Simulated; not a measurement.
# Ni2O4Ag4, r2SCAN +U: a self-consistent calculation at fixed positions

Program: an electronic-structure code (development build), plane waves with its own PAW datasets. The cell matches entry 1509682 of the Crystallography Open Database, at 1.019 times its volume per atom.

## Input

Lengths are in Å, energies in eV and positions fractional. Keys for the starting density, mixing and convergence are left out.

```yaml
crystal:
  lattice:
    - [5.08123478, 0.0, 0.0]
    - [4.23436902, -1.46681303, -8.0821403]
    - [4.23436902, 1.46681303, -8.0821403]
  atoms:
    - { symbol: Ni, position: [0.0, 0.0, 0.0], spin: 2.0 }
    - { symbol: Ni, position: [0.5, 0.5, 0.5], spin: 2.0 }
    - { symbol: O, position: [0.45275, 0.93665, 0.93665] }
    - { symbol: O, position: [0.95275, 0.43665, 0.43665] }
    - { symbol: O, position: [0.04725, 0.56335, 0.56335] }
    - { symbol: O, position: [0.54725, 0.06335, 0.06335] }
    - { symbol: Ag, position: [0.470535, 0.320565, 0.320565] }
    - { symbol: Ag, position: [0.970535, 0.820565, 0.820565] }
    - { symbol: Ag, position: [0.029465, 0.179435, 0.179435] }
    - { symbol: Ag, position: [0.529465, 0.679435, 0.679435] }
kpoints:
  mp_grid: { grid: [4, 6, 6], shift: [0.0, 0.5, 0.5] }
magnetization:
  spin_polarized: true
scf:
  occupations: { method: fermi_dirac }
hamiltonian:
  pseudopotentials: { kind: paw }
  xc: r2scan
  hubbard:
    projectors: all-electron-ortho-atomic
    sites: [{ species: Ni, l: d, u_eff: 3.34 }]
basis:
  ecutwfc: 500
```

## Result

- Free energy: -44374.1969 eV per cell, -4437.4197 eV per atom (its zero depends on the PAW datasets)
- Energy extrapolated to zero smearing: -44374.1417 eV per cell
- Valence electrons: 136
- k-points at the start of the run: 45
- Spin: collinear
- Total spin moment of the cell: about 2.3 μB

Electrons near each atom are the smooth valence density's integral over a sphere (radii in Å: Ni 1.38, O 0.95, Ag 1.40). The spheres may overlap, only waves up to 11 Å⁻¹ are summed, and the values aren't ionic charges. The spin moments are the program's own, from other spheres that don't overlap.

| Atom | Electrons | Spin moment, μB |
|---|---|---|
| Ni 1 | 18.20 | 1.34 |
| Ni 2 | 18.20 | 1.34 |
| O 3 | 5.66 | -0.14 |
| O 4 | 5.66 | -0.14 |
| O 5 | 5.66 | -0.14 |
| O 6 | 5.66 | -0.14 |
| Ag 7 | 18.01 | -0.01 |
| Ag 8 | 18.01 | -0.01 |
| Ag 9 | 18.01 | -0.01 |
| Ag 10 | 18.01 | -0.01 |

Long-wave Fourier components of the smooth valence density, as the integral over the cell of the density times exp(-iG·r), in electrons:

| h k l | d, Å | Re | Im |
|---|---|---|---|
| 0 1 1 | 8.082 | 5.41 | 0.00 |
| 0 2 2 | 4.041 | 17.9 | 0.00 |
| 0 3 3 | 2.694 | 54.3 | 0.00 |
| 2 2 2 | 2.527 | 22.9 | 0.00 |
| 1 0 1 | 2.527 | 23.8 | 0.00 |
| 1 1 0 | 2.527 | 23.8 | 0.00 |
| 2 1 1 | 2.487 | -10.4 | 0.00 |
| 1 1 2 | 2.487 | -16.2 | 0.00 |
| 1 2 1 | 2.487 | -16.2 | 0.00 |
| 2 3 3 | 2.343 | 35.8 | 0.00 |
| 1 0 -1 | 2.343 | 32.8 | 0.00 |
| 1 -1 0 | 2.343 | 32.8 | 0.00 |
| 2 0 0 | 2.251 | 70.7 | 0.00 |
| 1 3 2 | 2.250 | 67.0 | 0.00 |

This state isn't known to be the ground state.
